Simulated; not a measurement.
# Br3TiB2, r2SCAN: a self-consistent calculation at fixed positions

Program: an electronic-structure code (development build), plane waves with its own PAW datasets. The cell is a crystal's, with a point defect. It was generated, and needn't be a real material.

## Input

Lengths are in Å, energies in eV and positions fractional. Keys for the starting density, mixing and convergence are left out.

```yaml
crystal:
  lattice:
    - [6.486478, 0.086862, 0.140572]
    - [-3.168014, 5.244221, -0.229897]
    - [0.079023, -0.103606, 3.467888]
  atoms:
    - { symbol: Br, position: [0.052042, 0.022891, 0.01475] }
    - { symbol: Ti, position: [0.523225, 0.017948, 0.501829] }
    - { symbol: Br, position: [0.497776, 0.466884, 0.568627] }
    - { symbol: Br, position: [0.015944, 0.49313, 0.44831] }
    - { symbol: B, position: [0.346193, 0.67455, 0.907117] }
    - { symbol: B, position: [0.630794, 0.344779, 0.955792] }
kpoints:
  mp_grid: { grid: [3, 4, 5], shift: [0.0, 0.5, 0.0] }
magnetization:
  spin_polarized: false
scf:
  occupations: { method: fermi_dirac, width: 0.0235 }
  lower_state_search: "off"
hamiltonian:
  pseudopotentials: { kind: paw }
  xc: r2scan
total_charge: -1
basis:
  ecutwfc: 500
```

## Result

- Free energy: -11183.9255 eV per cell, -1863.9876 eV per atom (its zero depends on the PAW datasets)
- Energy extrapolated to zero smearing: -11183.9213 eV per cell
- Valence electrons: 40
- k-points at the start of the run: 30
- Spin: not polarised

Electrons near each atom are the smooth valence density's integral over a sphere (radii in Å: Br 1.40, Ti 1.40, B 1.15). The spheres may overlap, only waves up to 11 Å⁻¹ are summed, and the values aren't ionic charges.

| Atom | Electrons |
|---|---|
| Br 1 | 6.17 |
| Ti 2 | 10.71 |
| Br 3 | 6.37 |
| Br 4 | 6.12 |
| B 5 | 2.47 |
| B 6 | 2.65 |

Long-wave Fourier components of the smooth valence density, as its integral over the cell times exp(-iG·r), in electrons:

| h k l | d, Å | Re | Im |
|---|---|---|---|
| 1 0 0 | 5.597 | -7.58 | -1.15 |
| 1 -1 0 | 5.451 | -6.37 | -1.18 |
| 0 1 0 | 5.279 | 2.56 | -3.02 |
| 0 0 1 | 3.461 | -7.83 | 1.47 |
| 2 -1 0 | 3.240 | 7.42 | -1.16 |
| 1 1 0 | 3.132 | -1.80 | 1.27 |
| 1 -2 0 | 3.055 | -1.43 | 0.29 |
| 1 -1 1 | 3.019 | 9.41 | 0.27 |
| 0 1 -1 | 2.978 | -0.01 | 1.73 |
| 1 0 1 | 2.953 | 8.14 | -4.64 |
| 1 0 -1 | 2.934 | 7.87 | 1.44 |
| 1 -1 -1 | 2.833 | 8.72 | -1.85 |
| 0 1 1 | 2.817 | -0.67 | 0.16 |
| 2 0 0 | 2.798 | 13.3 | -4.03 |

This state isn't known to be the ground state.
